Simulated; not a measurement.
# RuY, a composed functional: a self-consistent calculation at fixed positions

Program: an electronic-structure code (development build), plane waves with its own PAW datasets. The system is an isolated atom, molecule or cluster in a periodic box.

## Input

Lengths are in Å, energies in eV and positions fractional. Keys for the starting density, mixing and convergence are left out.

```yaml
crystal:
  lattice:
    - [11.845657, 0.0, 0.0]
    - [0.0, 8.191273, 0.0]
    - [0.0, 0.0, 11.212663]
  atoms:
    - { symbol: Ru, position: [0.337878122, 0.470064192, 0.640175453], spin: 4.0 }
    - { symbol: "Y", position: [0.662121878, 0.529935808, 0.359824547], spin: 1.0 }
kpoints:
  mp_grid: { grid: [1, 1, 1], shift: [0.0, 0.0, 0.0] }
magnetization:
  spin_polarized: true
scf:
  occupations: { method: fermi_dirac }
hamiltonian:
  pseudopotentials: { kind: paw }
  xc:
    exchange: { pbe: { weight: 1.0, kappa: 0.804, mu: 0.2339 } }
    correlation: pbe
basis:
  ecutwfc: 420
```

## Result

- Free energy: -9735.7770 eV per cell, -4867.8885 eV per atom (its zero depends on the PAW datasets)
- Energy extrapolated to zero smearing: -9735.7005 eV per cell
- Valence electrons: 27
- k-points at the start of the run: 1
- Spin: collinear
- Total spin moment of the cell: about 4.7 μB

Electrons near each atom are the smooth valence density's integral over a sphere (radii in Å: Ru 1.40, Y 1.40). The spheres may overlap, only waves up to 11 Å⁻¹ are summed, and the values aren't ionic charges. The spin moments are the program's own, from other spheres that don't overlap.

| Atom | Electrons | Spin moment, μB |
|---|---|---|
| Ru 1 | 14.47 | 3.58 |
| Y 2 | 8.67 | 0.82 |

Long-wave Fourier components of the smooth valence density, as its integral over the cell times exp(-iG·r), in electrons:

| h k l | d, Å | Re | Im |
|---|---|---|---|
| 1 0 0 | 11.846 | -13.5 | -4.53 |
| 0 0 1 | 11.213 | -16.2 | 4.11 |
| 0 1 0 | 8.191 | -23.8 | -1.01 |
| 1 0 1 | 8.143 | 24.1 | 0.74 |
| 1 0 -1 | 8.143 | -7.78 | 5.08 |
| 1 1 0 | 6.737 | 8.29 | 5.04 |
| 1 -1 0 | 6.737 | 15.7 | 3.98 |
| 0 1 1 | 6.614 | 17.8 | -3.45 |
| 0 1 -1 | 6.614 | 11.1 | 4.73 |
| 2 0 0 | 5.923 | -10.0 | 4.77 |
| 1 1 1 | 5.775 | -20.9 | -1.72 |
| 1 1 -1 | 5.775 | 10.9 | -4.65 |
| 1 -1 1 | 5.775 | -22.0 | 0.27 |
| 1 -1 -1 | 5.775 | 3.05 | -5.29 |

A later search on this cell and these settings reached a state 6.0 meV per atom lower, so the state above isn't the ground state.
